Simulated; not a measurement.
# Ni2S2, r2SCAN +U with spin-orbit coupling: a self-consistent calculation at fixed positions

Program: an electronic-structure code (development build), plane waves with its own PAW datasets. The cell is a crystal's, with a point defect. It was generated, and needn't be a real material.

## Input

Lengths are in Å, energies in eV and positions fractional. Keys for the starting density, mixing and convergence are left out.

```yaml
crystal:
  lattice:
    - [3.546849, -0.003929, 0.018756]
    - [-1.776827, 3.102046, -0.035802]
    - [0.029422, -0.047862, 5.553508]
  atoms:
    - { symbol: Ni, position: [0.010968, 0.987898, 0.009666], spin: 2, spin_axis: [0.0053, -0.00862, 0.99995] }
    - { symbol: S, position: [0.007086, 0.019934, 0.507123] }
    - { symbol: Ni, position: [0.335363, 0.676576, 0.297683], spin: -2, spin_axis: [0.0053, -0.00862, 0.99995] }
    - { symbol: S, position: [0.665651, 0.35176, 0.793166] }
kpoints:
  mp_grid: { grid: [6, 6, 3], shift: [0.5, 0.0, 0.0] }
magnetization:
  noncollinear: true
  spin_orbit: true
scf:
  occupations: { method: fermi_dirac }
hamiltonian:
  pseudopotentials: { kind: paw_fr }
  xc: r2scan
  hubbard:
    projectors: all-electron-ortho-atomic
    sites: [{ species: Ni, l: d, u_eff: 6.62 }]
basis:
  ecutwfc: 500
```

## Result

- Free energy: -13493.6621 eV per cell, -3373.4155 eV per atom (its zero depends on the PAW datasets)
- Energy extrapolated to zero smearing: -13493.6282 eV per cell
- Valence electrons: 48
- k-points at the start of the run: 108
- Spin: spinor wavefunctions
- Total spin moment of the cell: about (0.0, 0.0, 0.4) μB

Electrons near each atom are the smooth valence density's integral over a sphere (radii in Å: Ni 1.38, S 1.32). The spheres may overlap, only waves up to 11 Å⁻¹ are summed, and the values aren't ionic charges. The spin moments are the program's own, under a smooth weight round each atom that overlaps its neighbours', so an atom can show some of a neighbour's spin and they needn't add up to the total.

| Atom | Electrons | Spin moment (x, y, z), μB |
|---|---|---|
| Ni 1 | 17.53 | 0.01, -0.01, 1.05 |
| S 2 | 5.35 | 0.00, 0.00, 0.06 |
| Ni 3 | 17.52 | -0.01, 0.01, -0.98 |
| S 4 | 5.31 | 0.00, 0.00, 0.18 |

Eigenvalues of the Hubbard occupation matrices (spin and orbital together):

- Ni 1 3d: 0.03 0.90 0.92 0.96 0.96 0.98 0.98 0.99 0.99 0.99
- Ni 3 3d: 0.06 0.85 0.95 0.97 0.98 0.98 0.98 0.99 0.99 0.99

Long-wave Fourier components of the smooth valence density, as its integral over the cell times exp(-iG·r), in electrons:

| h k l | d, Å | Re | Im |
|---|---|---|---|
| 0 0 1 | 5.553 | 8.10 | -11.9 |
| 0 1 0 | 3.100 | 8.61 | 10.9 |
| 1 -1 0 | 3.081 | 7.75 | 7.33 |
| 1 0 0 | 3.076 | 7.98 | -10.6 |
| 0 0 2 | 2.776 | 2.65 | 6.87 |
| 0 1 -1 | 2.727 | -0.70 | -6.28 |
| 1 -1 1 | 2.715 | 24.6 | -0.61 |
| 1 0 1 | 2.691 | 0.04 | 7.51 |
| 1 0 -1 | 2.690 | 24.7 | -1.57 |
| 0 1 1 | 2.687 | 24.7 | 0.97 |
| 1 -1 -1 | 2.674 | 0.48 | -10.9 |
| 0 1 -2 | 2.086 | 21.4 | -2.28 |
| 1 -1 2 | 2.081 | 12.0 | -13.3 |
| 1 0 2 | 2.062 | 21.3 | 1.38 |

This state isn't known to be the ground state.
